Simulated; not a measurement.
# Cd2Au2Se4Cs2, PBE with spin-orbit coupling: a self-consistent calculation at fixed positions

Program: an electronic-structure code (development build), plane waves with its own PAW datasets. The cell is a known structure type with other elements put in, then strained and with its atoms displaced. It was generated, and needn't be a real material.

## Input

Lengths are in Å, energies in eV and positions fractional. Keys for the starting density, mixing and convergence are left out.

```yaml
crystal:
  lattice:
    - [6.870598, 0.22927, -0.132603]
    - [3.19056, -7.288758, -0.323349]
    - [0.121597, -0.220815, -6.213879]
  atoms:
    - { symbol: Cd, position: [0.714304, 0.991765, 0.487935] }
    - { symbol: Cd, position: [0.261811, 0.024435, 0.505824] }
    - { symbol: Au, position: [0.525386, 0.992611, 0.979198] }
    - { symbol: Au, position: [0.011394, 0.965914, 0.996274] }
    - { symbol: Se, position: [0.618932, 0.776647, 0.711595] }
    - { symbol: Se, position: [0.920797, 0.217075, 0.683667] }
    - { symbol: Se, position: [0.406422, 0.194411, 0.31468] }
    - { symbol: Se, position: [0.105204, 0.763314, 0.304006] }
    - { symbol: Cs, position: [0.286556, 0.482608, 0.751695] }
    - { symbol: Cs, position: [0.720902, 0.508931, 0.227402] }
kpoints:
  mp_grid: { grid: [3, 3, 3], shift: [0.0, 0.0, 0.0] }
magnetization:
  noncollinear: true
  spin_orbit: true
scf:
  occupations: { method: fermi_dirac }
hamiltonian:
  pseudopotentials: { kind: paw_fr }
  xc: pbe
basis:
  ecutwfc: 420
```

## Result

- Free energy: -76119.5689 eV per cell, -7611.9569 eV per atom (its zero depends on the PAW datasets)
- Energy extrapolated to zero smearing: -76119.5689 eV per cell
- Valence electrons: 160
- k-points at the start of the run: 14
- Spin: spinor wavefunctions, with every site's spin moment under 0.01 μB

Electrons near each atom are the smooth valence density's integral over a sphere (radii in Å: Cd 1.40, Au 1.40, Se 1.40, Cs 1.40). The spheres may overlap, only waves up to 11 Å⁻¹ are summed, and the values aren't ionic charges.

| Atom | Electrons |
|---|---|
| Cd 1 | 18.91 |
| Cd 2 | 18.99 |
| Au 3 | 17.81 |
| Au 4 | 17.85 |
| Se 5 | 15.23 |
| Se 6 | 15.03 |
| Se 7 | 15.40 |
| Se 8 | 15.09 |
| Cs 9 | 6.68 |
| Cs 10 | 6.68 |

Long-wave Fourier components of the smooth valence density, as its integral over the cell times exp(-iG·r), in electrons:

| h k l | d, Å | Re | Im |
|---|---|---|---|
| 0 1 0 | 7.377 | 68.7 | 3.26 |
| 1 0 0 | 6.386 | -6.32 | 0.96 |
| 0 0 1 | 6.198 | -21.1 | 2.31 |
| 1 1 0 | 6.060 | -11.2 | 3.41 |
| 0 1 1 | 4.924 | -6.19 | 9.70 |
| 0 1 -1 | 4.585 | -8.44 | 7.29 |
| 1 1 1 | 4.486 | 33.4 | 0.58 |
| 1 0 1 | 4.466 | -14.0 | 3.15 |
| 1 0 -1 | 4.429 | 20.8 | 3.36 |
| 1 1 -1 | 4.195 | -16.3 | 5.36 |
| 1 -1 0 | 4.132 | 0.32 | -1.64 |
| 1 2 0 | 3.872 | -18.7 | 6.38 |
| 0 2 0 | 3.688 | 19.3 | -2.39 |
| 1 -1 -1 | 3.495 | 48.5 | -6.43 |

This state isn't known to be the ground state.
